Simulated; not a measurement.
# Pb2Tl4Zr2S8, r2SCAN: a self-consistent calculation at fixed positions

Program: an electronic-structure code (development build), plane waves with its own PAW datasets. The cell is a slab in vacuum. It was generated, and needn't be a real material.

## Input

Lengths are in Å, energies in eV and positions fractional. Keys for the starting density, mixing and convergence are left out.

```yaml
crystal:
  lattice:
    - [8.614442, 0.0, 0.0]
    - [-2.040859, -10.222153, 0.0]
    - [0.0, 0.0, 21.06322692]
  atoms:
    - { symbol: Pb, position: [0.264984, 0.968759, 0.5657163] }
    - { symbol: Pb, position: [0.190258, 0.616939, 0.51119211] }
    - { symbol: Tl, position: [0.774299, 0.985405, 0.57004183] }
    - { symbol: Tl, position: [0.595194, 0.244917, 0.45381426] }
    - { symbol: Tl, position: [0.676818, 0.603497, 0.50727043] }
    - { symbol: Tl, position: [0.526106, 0.916244, 0.40796329] }
    - { symbol: Zr, position: [0.101435, 0.259699, 0.45852533] }
    - { symbol: Zr, position: [0.025657, 0.900689, 0.4035469] }
    - { symbol: S, position: [0.353097, 0.401413, 0.49492441] }
    - { symbol: S, position: [0.858383, 0.079927, 0.43201253] }
    - { symbol: S, position: [0.106779, 0.175302, 0.58540718] }
    - { symbol: S, position: [0.258652, 0.071363, 0.43176594] }
    - { symbol: S, position: [0.470831, 0.775061, 0.55704309] }
    - { symbol: S, position: [0.924282, 0.413812, 0.48062556] }
    - { symbol: S, position: [0.98657, 0.804388, 0.52102343] }
    - { symbol: S, position: [0.537137, 0.179066, 0.5964531] }
kpoints:
  mp_grid: { grid: [2, 2, 1], shift: [0.5, 0.5, 0.0] }
magnetization:
  spin_polarized: false
scf:
  occupations: { method: cold, width: 0.0405 }
  lower_state_search: "off"
hamiltonian:
  pseudopotentials: { kind: paw }
  xc: r2scan
efield:
  axis: 3
  dipole_correction: true
  amplitude: 0.263
basis:
  ecutwfc: 500
```

## Result

- Free energy: -85316.9849 eV per cell, -5332.3116 eV per atom (its zero depends on the PAW datasets)
- Energy extrapolated to zero smearing: -85316.9855 eV per cell
- Valence electrons: 152
- k-points at the start of the run: 2
- Spin: not polarised

Electrons near each atom are the smooth valence density's integral over a sphere (radii in Å: Pb 1.40, Tl 1.40, Zr 1.40, S 1.32). The spheres may overlap, only waves up to 11 Å⁻¹ are summed, and the values aren't ionic charges.

| Atom | Electrons |
|---|---|
| Pb 1 | 11.84 |
| Pb 2 | 11.83 |
| Tl 3 | 11.12 |
| Tl 4 | 11.16 |
| Tl 5 | 11.15 |
| Tl 6 | 11.13 |
| Zr 7 | 9.89 |
| Zr 8 | 9.84 |
| S 9 | 5.25 |
| S 10 | 5.31 |
| S 11 | 5.09 |
| S 12 | 5.36 |
| S 13 | 5.17 |
| S 14 | 5.28 |
| S 15 | 5.25 |
| S 16 | 4.99 |

Long-wave Fourier components of the smooth valence density, as its integral over the cell times exp(-iG·r), in electrons:

| h k l | d, Å | Re | Im |
|---|---|---|---|
| 0 0 1 | 21.063 | -139 | -4.35 |
| 0 0 2 | 10.532 | 103 | 6.48 |
| 0 1 0 | 10.222 | 32.9 | -1.90 |
| 0 1 1 | 9.196 | -26.8 | -0.09 |
| 0 1 -1 | 9.196 | -24.0 | 3.38 |
| 1 0 0 | 8.448 | 1.25 | -7.30 |
| 1 0 1 | 7.841 | 0.13 | 4.38 |
| 1 0 -1 | 7.841 | -3.38 | 9.40 |
| 0 1 2 | 7.335 | 11.2 | 0.83 |
| 0 1 -2 | 7.335 | 0.39 | -2.43 |
| 1 -1 0 | 7.246 | 0.38 | -0.30 |
| 0 0 3 | 7.021 | -59.1 | -5.70 |
| 1 -1 1 | 6.851 | -0.97 | 0.25 |
| 1 -1 -1 | 6.851 | 0.07 | -0.15 |

This state isn't known to be the ground state.
